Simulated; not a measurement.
# N4Cl4Sr8, a composed functional: a self-consistent calculation at fixed positions

Program: an electronic-structure code (development build), plane waves with its own PAW datasets. The cell is a slab in vacuum. It was generated, and needn't be a real material.

## Input

Lengths are in Å, energies in eV and positions fractional. Keys for the starting density, mixing and convergence are left out.

```yaml
crystal:
  lattice:
    - [4.047554, 0.0, 0.0]
    - [-2.167657, 7.528522, 0.0]
    - [0.0, 0.0, 24.01952]
  atoms:
    - { symbol: "N", position: [0.748051, 0.437941, 0.08351] }
    - { symbol: "N", position: [0.214179, 0.344746, 0.216215] }
    - { symbol: "N", position: [0.591372, 0.237798, 0.356846] }
    - { symbol: "N", position: [0.017789, 0.117286, 0.500891] }
    - { symbol: Cl, position: [0.065641, 0.990953, 0.017251] }
    - { symbol: Cl, position: [0.501977, 0.880013, 0.161586] }
    - { symbol: Cl, position: [0.90527, 0.761506, 0.292306] }
    - { symbol: Cl, position: [0.287679, 0.681328, 0.421266] }
    - { symbol: Sr, position: [0.34559, 0.643761, 0.043538] }
    - { symbol: Sr, position: [0.754136, 0.522899, 0.185518] }
    - { symbol: Sr, position: [0.215009, 0.441274, 0.322316] }
    - { symbol: Sr, position: [0.635169, 0.331657, 0.452846] }
    - { symbol: Sr, position: [0.111869, 0.213844, 0.12686] }
    - { symbol: Sr, position: [0.564672, 0.090641, 0.263884] }
    - { symbol: Sr, position: [0.965966, 0.998332, 0.393032] }
    - { symbol: Sr, position: [0.322055, 0.879199, 0.539146] }
kpoints:
  mp_grid: { grid: [5, 3, 1], shift: [0.0, 0.0, 0.0] }
magnetization:
  spin_polarized: false
scf:
  occupations: { method: fermi_dirac, width: 0.0701 }
  lower_state_search: "off"
hamiltonian:
  pseudopotentials: { kind: paw }
  xc: { exchange: { rpw86: 0.54, rpbe: 0.46 }, correlation: pbe }
basis:
  ecutwfc: 420
```

## Result

- Free energy: -34465.8744 eV per cell, -2154.1171 eV per atom (its zero depends on the PAW datasets)
- Energy extrapolated to zero smearing: -34465.8171 eV per cell
- Valence electrons: 128
- k-points at the start of the run: 8
- Spin: not polarised

Electrons near each atom are the smooth valence density's integral over a sphere (radii in Å: N 1.02, Cl 1.28, Sr 1.40). The spheres may overlap, only waves up to 11 Å⁻¹ are summed, and the values aren't ionic charges.

| Atom | Electrons |
|---|---|
| N 1 | 4.54 |
| N 2 | 4.70 |
| N 3 | 4.70 |
| N 4 | 4.49 |
| Cl 5 | 6.17 |
| Cl 6 | 6.23 |
| Cl 7 | 6.25 |
| Cl 8 | 6.24 |
| Sr 9 | 7.96 |
| Sr 10 | 8.18 |
| Sr 11 | 8.09 |
| Sr 12 | 8.09 |
| Sr 13 | 8.11 |
| Sr 14 | 8.07 |
| Sr 15 | 8.05 |
| Sr 16 | 7.97 |

Long-wave Fourier components of the smooth valence density, as the integral over the cell of the density times exp(-iG·r), in electrons:

| h k l | d, Å | Re | Im |
|---|---|---|---|
| 0 0 1 | 24.020 | -11.6 | -71.9 |
| 0 0 2 | 12.010 | 7.84 | -2.12 |
| 0 0 3 | 8.007 | -5.73 | -15.4 |
| 0 1 0 | 7.529 | 3.63 | -7.53 |
| 0 1 1 | 7.184 | -20.0 | 10.3 |
| 0 1 -1 | 7.184 | 0.02 | -2.09 |
| 0 1 2 | 6.379 | 12.5 | 9.60 |
| 0 1 -2 | 6.379 | 5.98 | 3.48 |
| 0 0 4 | 6.005 | 4.79 | -5.16 |
| 0 1 3 | 5.485 | -4.62 | 12.8 |
| 0 1 -3 | 5.485 | 2.98 | -0.45 |
| 0 0 5 | 4.804 | 0.68 | -1.57 |
| 0 1 4 | 4.694 | 13.1 | 1.70 |
| 0 1 -4 | 4.694 | 0.13 | 7.47 |

This state isn't known to be the ground state.
